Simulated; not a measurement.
# Pt4Dy2Si4, r2SCAN +U: a self-consistent calculation at fixed positions

Program: an electronic-structure code (development build), plane waves with its own PAW datasets. The cell matches entry 1525173 of the Crystallography Open Database, at 1.026 times its volume per atom.

## Input

Lengths are in Å, energies in eV and positions fractional. Keys for the starting density, mixing and convergence are left out.

```yaml
crystal:
  lattice:
    - [0.0, 4.18739111, 0.0]
    - [2.09369555, -2.09369555, 4.94680958]
    - [-4.18739111, 0.0, 9.89361917]
  atoms:
    - { symbol: Pt, position: [0.125, 0.25, 0.625], spin: 0.0 }
    - { symbol: Pt, position: [0.625, 0.25, 0.125], spin: 0.0 }
    - { symbol: Pt, position: [0.375, 0.75, 0.875], spin: 0.0 }
    - { symbol: Pt, position: [0.875, 0.75, 0.375], spin: 0.0 }
    - { symbol: Dy, position: [0.0, 0.0, 0.0], spin: 5.0 }
    - { symbol: Dy, position: [0.5, 0.0, 0.5], spin: -5.0 }
    - { symbol: Si, position: [0.1875, 0.375, 0.1875], spin: 0.0 }
    - { symbol: Si, position: [0.6875, 0.375, 0.6875], spin: 0.0 }
    - { symbol: Si, position: [0.3125, 0.625, 0.3125], spin: 0.0 }
    - { symbol: Si, position: [0.8125, 0.625, 0.8125], spin: 0.0 }
kpoints:
  mp_grid: { grid: [5, 5, 3], shift: [0.0, 0.5, 0.5] }
magnetization:
  spin_polarized: true
scf:
  occupations: { method: fermi_dirac, width: 0.0204 }
hamiltonian:
  pseudopotentials: { kind: paw }
  xc: r2scan
  hubbard:
    projectors: all-electron-ortho-atomic
    sites: [{ species: Dy, l: f, u: 6.44, j: 0.76 }]
basis:
  ecutwfc: 500
```

## Result

- Free energy: -73950.4649 eV per cell, -7395.0465 eV per atom (its zero depends on the PAW datasets)
- Energy extrapolated to zero smearing: -73950.4605 eV per cell
- Valence electrons: 128
- k-points at the start of the run: 38 (the crystal's symmetry wasn't imposed)
- Spin: collinear
- Total spin moment of the cell: about 0.0 μB

Electrons near each atom are the smooth valence density's integral over a sphere (radii in Å: Pt 1.40, Dy 1.40, Si 1.40). The spheres may overlap, only waves up to 11 Å⁻¹ are summed, and the values aren't ionic charges. The spin moments are the program's own, from other spheres that don't overlap.

| Atom | Electrons | Spin moment, μB |
|---|---|---|
| Pt 1 | 17.32 | 0.00 |
| Pt 2 | 17.32 | 0.00 |
| Pt 3 | 17.32 | 0.00 |
| Pt 4 | 17.32 | 0.00 |
| Dy 5 | 17.64 | 5.10 |
| Dy 6 | 17.64 | -5.10 |
| Si 7 | 3.84 | 0.00 |
| Si 8 | 3.84 | 0.00 |
| Si 9 | 3.84 | 0.00 |
| Si 10 | 3.84 | 0.00 |

Long-wave Fourier components of the smooth valence density, as its integral over the cell times exp(-iG·r), in electrons:

| h k l | d, Å | Re | Im |
|---|---|---|---|
| 0 1 2 | 4.947 | -26.6 | 0.00 |
| 1 0 1 | 3.856 | 23.8 | 0.00 |
| 1 -1 -1 | 3.856 | 23.8 | 0.00 |
| 0 0 2 | 3.856 | 23.8 | 0.00 |
| 0 1 0 | 3.856 | 23.8 | 0.00 |
| 1 0 -1 | 2.961 | -14.5 | 0.00 |
| 1 -1 1 | 2.961 | -14.4 | 0.00 |
| 0 1 4 | 2.591 | 23.8 | 0.00 |
| 1 1 3 | 2.591 | 23.8 | 0.00 |
| 1 -2 -3 | 2.591 | 23.8 | 0.00 |
| 0 2 2 | 2.591 | 23.9 | 0.00 |
| 1 -1 -3 | 2.541 | 58.2 | 0.00 |
| 1 0 3 | 2.541 | 58.2 | 0.00 |
| 1 1 1 | 2.541 | 58.2 | 0.00 |

This state isn't known to be the ground state. An open f shell has many self-consistent states, and a run often ends in a higher one.
